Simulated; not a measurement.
# HoGeS4Li2, PBE +U: a self-consistent calculation at fixed positions

Program: an electronic-structure code (development build), plane waves with its own PAW datasets. The cell is a known structure type with other elements put in, at an estimated volume. It was generated, and needn't be a real material.

## Input

Lengths are in Å, energies in eV and positions fractional. Keys for the starting density, mixing and convergence are left out.

```yaml
crystal:
  lattice:
    - [-3.26821148, 3.26821148, 3.84313338]
    - [3.26821148, -3.26821148, 3.84313338]
    - [3.26821148, 3.26821148, -3.84313338]
  atoms:
    - { symbol: Ho, position: [0.0, 0.0, 0.0] }
    - { symbol: Ge, position: [0.5, 0.5, 0.0] }
    - { symbol: S, position: [0.46722, 0.46722, 0.60724] }
    - { symbol: S, position: [0.53278, 0.14002, 0.0] }
    - { symbol: S, position: [0.85998, 0.85998, 0.39276] }
    - { symbol: S, position: [0.14002, 0.53278, 0.0] }
    - { symbol: Li, position: [0.75, 0.25, 0.5] }
    - { symbol: Li, position: [0.25, 0.75, 0.5] }
kpoints:
  mp_grid: { grid: [4, 4, 4], shift: [0.0, 0.0, 0.0] }
magnetization:
  spin_polarized: true
scf:
  occupations: { method: fermi_dirac, width: 0.0222 }
hamiltonian:
  pseudopotentials: { kind: paw }
  xc: pbe
  hubbard:
    projectors: all-electron-ortho-atomic
    sites: [{ species: Ho, l: f, u_eff: 5.92 }]
basis:
  ecutwfc: 420
```

## Result

- Free energy: -19641.0108 eV per cell, -2455.1263 eV per atom (its zero depends on the PAW datasets)
- Energy extrapolated to zero smearing: -19641.0108 eV per cell
- Valence electrons: 65
- k-points at the start of the run: 36 (the crystal's symmetry wasn't imposed)
- Spin: collinear
- Total spin moment of the cell: about 3.0 μB

Electrons near each atom are the smooth valence density's integral over a sphere (radii in Å: Ho 1.40, Ge 1.40, S 1.32, Li 1.40). The spheres may overlap, only waves up to 11 Å⁻¹ are summed, and the values aren't ionic charges. The spin moments are the program's own, from other spheres that don't overlap.

| Atom | Electrons | Spin moment, μB |
|---|---|---|
| Ho 1 | 18.92 | 3.00 |
| Ge 2 | 13.45 | 0.00 |
| S 3 | 5.41 | 0.00 |
| S 4 | 5.41 | 0.00 |
| S 5 | 5.41 | 0.00 |
| S 6 | 5.41 | 0.00 |
| Li 7 | 2.83 | 0.00 |
| Li 8 | 2.83 | 0.00 |

Eigenvalues of the Hubbard occupation matrices (spin up; spin down):

- Ho 1 4f: 1.00 1.00 1.00 1.00 1.00 1.00 1.00; 0.00 0.00 0.00 0.99 0.99 0.99 0.99

Long-wave Fourier components of the smooth valence density, as its integral over the cell times exp(-iG·r), in electrons:

| h k l | d, Å | Re | Im |
|---|---|---|---|
| 0 1 0 | 4.979 | 2.47 | 0.00 |
| 0 1 -1 | 4.979 | 2.47 | 0.00 |
| 1 0 0 | 4.979 | 2.47 | 0.00 |
| 1 0 -1 | 4.979 | 2.47 | 0.00 |
| 0 0 1 | 4.622 | 25.8 | 0.00 |
| 1 -1 0 | 4.622 | 25.8 | 0.00 |
| 1 1 -1 | 3.843 | 15.3 | 0.01 |
| 1 -1 1 | 3.268 | 18.7 | 0.00 |
| 1 -1 -1 | 3.268 | 18.7 | 0.00 |
| 0 2 -1 | 2.955 | 26.3 | -8.24 |
| 1 1 0 | 2.955 | 26.3 | 8.25 |
| 1 1 -2 | 2.955 | 26.3 | 8.25 |
| 2 0 -1 | 2.955 | 26.3 | -8.24 |
| 0 1 1 | 2.732 | 5.00 | -4.61 |

This state isn't known to be the ground state. An open f shell has many self-consistent states, and a run often ends in a higher one.
